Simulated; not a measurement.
# Bi4La2Au2, PBE: a self-consistent calculation at fixed positions

Program: an electronic-structure code (development build), plane waves with its own PAW datasets. The cell matches entry 1561799 of the Crystallography Open Database, at 1.016 times its volume per atom.

## Input

Lengths are in Å, energies in eV and positions fractional. Keys for the starting density, mixing and convergence are left out.

```yaml
crystal:
  lattice:
    - [4.646932, 0.0, 0.0]
    - [0.0, 4.646932, 0.0]
    - [0.0, 0.0, 9.987437]
  atoms:
    - { symbol: Bi, position: [0.25, 0.25, 0.818] }
    - { symbol: Bi, position: [0.75, 0.75, 0.182] }
    - { symbol: La, position: [0.75, 0.75, 0.7622] }
    - { symbol: La, position: [0.25, 0.25, 0.2378] }
    - { symbol: Bi, position: [0.75, 0.25, 0.5] }
    - { symbol: Bi, position: [0.25, 0.75, 0.5] }
    - { symbol: Au, position: [0.75, 0.25, 0.0] }
    - { symbol: Au, position: [0.25, 0.75, 0.0] }
kpoints:
  mp_grid: { grid: [4, 4, 2], shift: [0.5, 0.5, 0.5] }
magnetization:
  spin_polarized: false
scf:
  occupations: { method: fermi_dirac }
  lower_state_search: "off"
hamiltonian:
  pseudopotentials: { kind: paw }
  xc: pbe
basis:
  ecutwfc: 420
```

## Result

- Free energy: -88390.1644 eV per cell, -11048.7705 eV per atom (its zero depends on the PAW datasets)
- Energy extrapolated to zero smearing: -88390.0957 eV per cell
- Valence electrons: 120
- k-points at the start of the run: 3
- Spin: not polarised

Electrons near each atom are the smooth valence density's integral over a sphere (radii in Å: Bi 1.40, La 1.40, Au 1.40). The spheres may overlap, only waves up to 11 Å⁻¹ are summed, and the values aren't ionic charges.

| Atom | Electrons |
|---|---|
| Bi 1 | 12.94 |
| Bi 2 | 12.94 |
| La 3 | 8.23 |
| La 4 | 8.23 |
| Bi 5 | 12.87 |
| Bi 6 | 12.87 |
| Au 7 | 17.86 |
| Au 8 | 17.86 |

Long-wave Fourier components of the smooth valence density, as its integral over the cell times exp(-iG·r), in electrons:

| h k l | d, Å | Re | Im |
|---|---|---|---|
| 0 0 1 | 9.987 | 21.3 | 0.00 |
| 0 0 2 | 4.994 | 25.1 | 0.00 |
| 0 1 1 | 4.213 | 6.71 | 0.00 |
| 0 1 -1 | 4.213 | -6.71 | 0.00 |
| 1 0 1 | 4.213 | 6.71 | 0.00 |
| 1 0 -1 | 4.213 | -6.71 | 0.00 |
| 0 1 2 | 3.402 | 12.0 | 0.00 |
| 0 1 -2 | 3.402 | -12.0 | 0.00 |
| 1 0 2 | 3.402 | 12.0 | 0.00 |
| 1 0 -2 | 3.402 | -12.0 | 0.00 |
| 0 0 3 | 3.329 | -10.9 | 0.00 |
| 1 1 0 | 3.286 | 16.2 | 0.00 |
| 1 -1 0 | 3.286 | -16.2 | 0.00 |
| 1 1 1 | 3.121 | 0.32 | 0.00 |

This state isn't known to be the ground state.
